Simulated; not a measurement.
# O8Zn4Sr4, a composed functional: a self-consistent calculation at fixed positions

Program: an electronic-structure code (development build), plane waves with its own PAW datasets. The cell is strained, with displaced atoms. It was generated, and needn't be a real material.

## Input

Lengths are in Å, energies in eV and positions fractional. Keys for the starting density, mixing and convergence are left out.

```yaml
crystal:
  lattice:
    - [3.425203, 0.013792, 0.084591]
    - [0.024043, 5.749738, -0.05388]
    - [0.287104, -0.104899, 11.586061]
  atoms:
    - { symbol: O, position: [0.226554, 0.235912, 0.463396] }
    - { symbol: O, position: [0.765967, 0.233238, 0.963261] }
    - { symbol: O, position: [0.727513, 0.756935, 0.53928] }
    - { symbol: O, position: [0.225038, 0.756945, 0.049939] }
    - { symbol: Zn, position: [0.265949, 0.790915, 0.63712] }
    - { symbol: Zn, position: [0.803848, 0.700324, 0.135318] }
    - { symbol: Zn, position: [0.71092, 0.215643, 0.373693] }
    - { symbol: Zn, position: [0.229315, 0.302938, 0.860387] }
    - { symbol: O, position: [0.262122, 0.031369, 0.743668] }
    - { symbol: O, position: [0.745535, 0.438504, 0.243823] }
    - { symbol: O, position: [0.743585, 0.961511, 0.243356] }
    - { symbol: O, position: [0.253755, 0.535438, 0.758573] }
    - { symbol: Sr, position: [0.287789, 0.186696, 0.133702] }
    - { symbol: Sr, position: [0.724913, 0.314998, 0.633294] }
    - { symbol: Sr, position: [0.729948, 0.772844, 0.860594] }
    - { symbol: Sr, position: [0.279634, 0.729078, 0.374574] }
kpoints:
  mp_grid: { grid: [5, 3, 2], shift: [0.5, 0.5, 0.0] }
magnetization:
  spin_polarized: false
scf:
  occupations: { method: gaussian, width: 0.1968 }
  lower_state_search: "off"
hamiltonian:
  pseudopotentials: { kind: paw }
  xc: { exchange: r2scan, correlation: pbe }
basis:
  ecutwfc: 500
```

## Result

- Free energy: -32082.7769 eV per cell, -2005.1736 eV per atom (its zero depends on the PAW datasets)
- Energy extrapolated to zero smearing: -32082.7769 eV per cell
- Valence electrons: 136
- k-points at the start of the run: 16
- Spin: not polarised

Electrons near each atom are the smooth valence density's integral over a sphere (radii in Å: O 0.95, Zn 1.40, Sr 1.40). The spheres may overlap, only waves up to 11 Å⁻¹ are summed, and the values aren't ionic charges.

| Atom | Electrons |
|---|---|
| O 1 | 5.67 |
| O 2 | 5.62 |
| O 3 | 5.67 |
| O 4 | 5.72 |
| Zn 5 | 11.96 |
| Zn 6 | 12.16 |
| Zn 7 | 11.69 |
| Zn 8 | 11.88 |
| O 9 | 5.76 |
| O 10 | 5.72 |
| O 11 | 5.75 |
| O 12 | 5.83 |
| Sr 13 | 8.12 |
| Sr 14 | 8.09 |
| Sr 15 | 8.10 |
| Sr 16 | 8.06 |

Long-wave Fourier components of the smooth valence density, as the integral over the cell of the density times exp(-iG·r), in electrons:

| h k l | d, Å | Re | Im |
|---|---|---|---|
| 0 0 1 | 11.574 | -0.70 | 0.80 |
| 0 0 2 | 5.787 | -11.0 | -1.82 |
| 0 1 0 | 5.749 | 0.23 | 0.40 |
| 0 1 -1 | 5.188 | -1.85 | 3.05 |
| 0 1 1 | 5.111 | -3.64 | -2.40 |
| 0 1 -2 | 4.117 | -21.5 | 0.64 |
| 0 1 2 | 4.041 | 24.3 | -1.80 |
| 0 0 3 | 3.858 | -4.46 | -4.00 |
| 1 0 0 | 3.422 | -2.25 | -0.49 |
| 1 0 1 | 3.327 | 31.1 | -0.43 |
| 1 0 -1 | 3.238 | -19.2 | 0.73 |
| 0 1 -3 | 3.232 | 4.04 | 1.03 |
| 0 1 3 | 3.176 | 5.65 | -1.64 |
| 1 0 2 | 3.012 | 1.75 | -0.95 |

This state isn't known to be the ground state.
